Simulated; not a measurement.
# Cs2Cl6Re, r2SCAN: a self-consistent calculation at fixed positions

Program: an electronic-structure code (development build), plane waves with its own PAW datasets. The cell is strained, with displaced atoms. It was generated, and needn't be a real material.

## Input

Lengths are in Å, energies in eV and positions fractional. Keys for the starting density, mixing and convergence are left out.

```yaml
crystal:
  lattice:
    - [0.013035, 5.108426, 5.091231]
    - [5.081828, 0.026328, 5.077938]
    - [5.125021, 5.138325, -0.016865]
  atoms:
    - { symbol: Cs, position: [0.24147, 0.228452, 0.266057] }
    - { symbol: Cs, position: [0.749959, 0.75417, 0.735677] }
    - { symbol: Cl, position: [0.779239, 0.240785, 0.216887] }
    - { symbol: Cl, position: [0.232083, 0.777506, 0.22762] }
    - { symbol: Cl, position: [0.233343, 0.778247, 0.761439] }
    - { symbol: Cl, position: [0.764375, 0.234565, 0.777968] }
    - { symbol: Cl, position: [0.260017, 0.221727, 0.760992] }
    - { symbol: Cl, position: [0.781767, 0.78222, 0.216931] }
    - { symbol: Re, position: [0.015124, 0.00587, 0.989081] }
kpoints:
  mp_grid: { grid: [3, 3, 3], shift: [0.5, 0.0, 0.5] }
magnetization:
  spin_polarized: false
scf:
  occupations: { method: fermi_dirac, width: 0.0942 }
  lower_state_search: "off"
hamiltonian:
  pseudopotentials: { kind: paw }
  xc: r2scan
basis:
  ecutwfc: 500
```

## Result

- Free energy: -28767.2519 eV per cell, -3196.3613 eV per atom (its zero depends on the PAW datasets)
- Energy extrapolated to zero smearing: -28767.0850 eV per cell
- Valence electrons: 75
- k-points at the start of the run: 14
- Spin: not polarised

Electrons near each atom are the smooth valence density's integral over a sphere (radii in Å: Cs 1.40, Cl 1.28, Re 1.40). The spheres may overlap, only waves up to 11 Å⁻¹ are summed, and the values aren't ionic charges.

| Atom | Electrons |
|---|---|
| Cs 1 | 6.69 |
| Cs 2 | 6.68 |
| Cl 3 | 6.27 |
| Cl 4 | 6.29 |
| Cl 5 | 6.29 |
| Cl 6 | 6.27 |
| Cl 7 | 6.27 |
| Cl 8 | 6.29 |
| Re 9 | 13.70 |

Long-wave Fourier components of the smooth valence density, as the integral over the cell of the density times exp(-iG·r), in electrons:

| h k l | d, Å | Re | Im |
|---|---|---|---|
| 0 0 1 | 5.924 | 16.3 | 1.04 |
| 1 1 1 | 5.897 | 16.5 | -1.01 |
| 1 0 0 | 5.878 | 16.4 | -1.30 |
| 0 1 0 | 5.857 | 18.6 | -0.59 |
| 1 0 1 | 5.110 | 11.4 | -0.86 |
| 0 1 1 | 5.097 | 11.4 | -0.28 |
| 1 1 0 | 5.093 | 11.5 | -2.36 |
| 1 1 2 | 3.629 | 9.60 | 0.80 |
| 1 0 -1 | 3.613 | 9.51 | 1.56 |
| 0 1 -1 | 3.608 | 9.55 | -0.78 |
| 2 1 1 | 3.606 | 9.30 | 0.75 |
| 1 2 1 | 3.592 | 9.44 | 0.88 |
| 1 -1 0 | 3.589 | 9.29 | -2.39 |
| 1 0 2 | 3.091 | 8.88 | 0.55 |

This state isn't known to be the ground state.
